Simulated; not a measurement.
# Mg4O4H4F4, r2SCAN: a self-consistent calculation at fixed positions

Program: an electronic-structure code (development build), plane waves with its own PAW datasets. The cell is disordered. It was generated, and needn't be a real material.

## Input

Lengths are in Å, energies in eV and positions fractional. Keys for the starting density, mixing and convergence are left out.

```yaml
crystal:
  lattice:
    - [5.6901, 0.683182, -0.363889]
    - [-0.0607, 5.533624, -0.404451]
    - [-0.017022, 0.685837, 5.087899]
  atoms:
    - { symbol: Mg, position: [0.299938, 0.010411, 0.078513] }
    - { symbol: Mg, position: [0.230725, 0.552605, 0.8081] }
    - { symbol: Mg, position: [0.791956, 0.448974, 0.067206] }
    - { symbol: Mg, position: [0.926945, 0.838474, 0.397485] }
    - { symbol: O, position: [0.595461, 0.141145, 0.38097] }
    - { symbol: O, position: [0.937081, 0.041163, 0.806389] }
    - { symbol: O, position: [0.399279, 0.400772, 0.224926] }
    - { symbol: O, position: [0.375469, 0.162659, 0.640427] }
    - { symbol: H, position: [0.476864, 0.411629, 0.529677] }
    - { symbol: H, position: [0.284605, 0.922897, 0.515923] }
    - { symbol: H, position: [0.58683, 0.74443, 0.249308] }
    - { symbol: H, position: [0.697177, 0.46996, 0.474916] }
    - { symbol: F, position: [0.368789, 0.676432, 0.398099] }
    - { symbol: F, position: [0.68257, 0.253732, 0.691327] }
    - { symbol: F, position: [0.702389, 0.044447, 0.032118] }
    - { symbol: F, position: [0.691475, 0.802589, 0.769491] }
kpoints:
  mp_grid: { grid: [3, 3, 4], shift: [0.0, 0.0, 0.0] }
magnetization:
  spin_polarized: false
scf:
  occupations: { method: fermi_dirac }
  lower_state_search: "off"
hamiltonian:
  pseudopotentials: { kind: paw }
  xc: r2scan
basis:
  ecutwfc: 500
```

## Result

- Free energy: -13258.2023 eV per cell, -828.6376 eV per atom (its zero depends on the PAW datasets)
- Energy extrapolated to zero smearing: -13258.1299 eV per cell
- Valence electrons: 96
- k-points at the start of the run: 19
- Spin: not polarised

Electrons near each atom are the smooth valence density's integral over a sphere (radii in Å: Mg 1.40, O 0.95, H 0.66, F 0.96). The spheres may overlap, only waves up to 11 Å⁻¹ are summed, and the values aren't ionic charges.

| Atom | Electrons |
|---|---|
| Mg 1 | 8.75 |
| Mg 2 | 8.74 |
| Mg 3 | 8.73 |
| Mg 4 | 8.76 |
| O 5 | 5.42 |
| O 6 | 5.40 |
| O 7 | 5.49 |
| O 8 | 5.44 |
| H 9 | 0.48 |
| H 10 | 0.50 |
| H 11 | 0.54 |
| H 12 | 0.50 |
| F 13 | 6.72 |
| F 14 | 6.70 |
| F 15 | 6.68 |
| F 16 | 6.69 |

Long-wave Fourier components of the smooth valence density, as its integral over the cell times exp(-iG·r), in electrons:

| h k l | d, Å | Re | Im |
|---|---|---|---|
| 1 0 0 | 5.697 | -12.8 | 7.41 |
| 0 1 0 | 5.501 | 8.67 | -2.32 |
| 0 0 1 | 5.116 | 4.06 | 2.24 |
| 1 1 0 | 4.208 | 6.86 | 17.2 |
| 1 0 -1 | 3.920 | 6.72 | -1.15 |
| 0 1 1 | 3.878 | 2.84 | -4.26 |
| 1 -1 0 | 3.746 | -2.75 | -3.19 |
| 1 0 1 | 3.702 | 0.96 | 7.41 |
| 0 1 -1 | 3.627 | -2.81 | -6.26 |
| 1 1 1 | 3.264 | -9.47 | -13.8 |
| 1 1 -1 | 3.236 | -0.31 | -10.0 |
| 1 -1 -1 | 3.151 | 4.80 | 1.59 |
| 1 -1 1 | 2.909 | -16.3 | 0.77 |
| 2 0 0 | 2.848 | -20.9 | 12.7 |

This state isn't known to be the ground state.
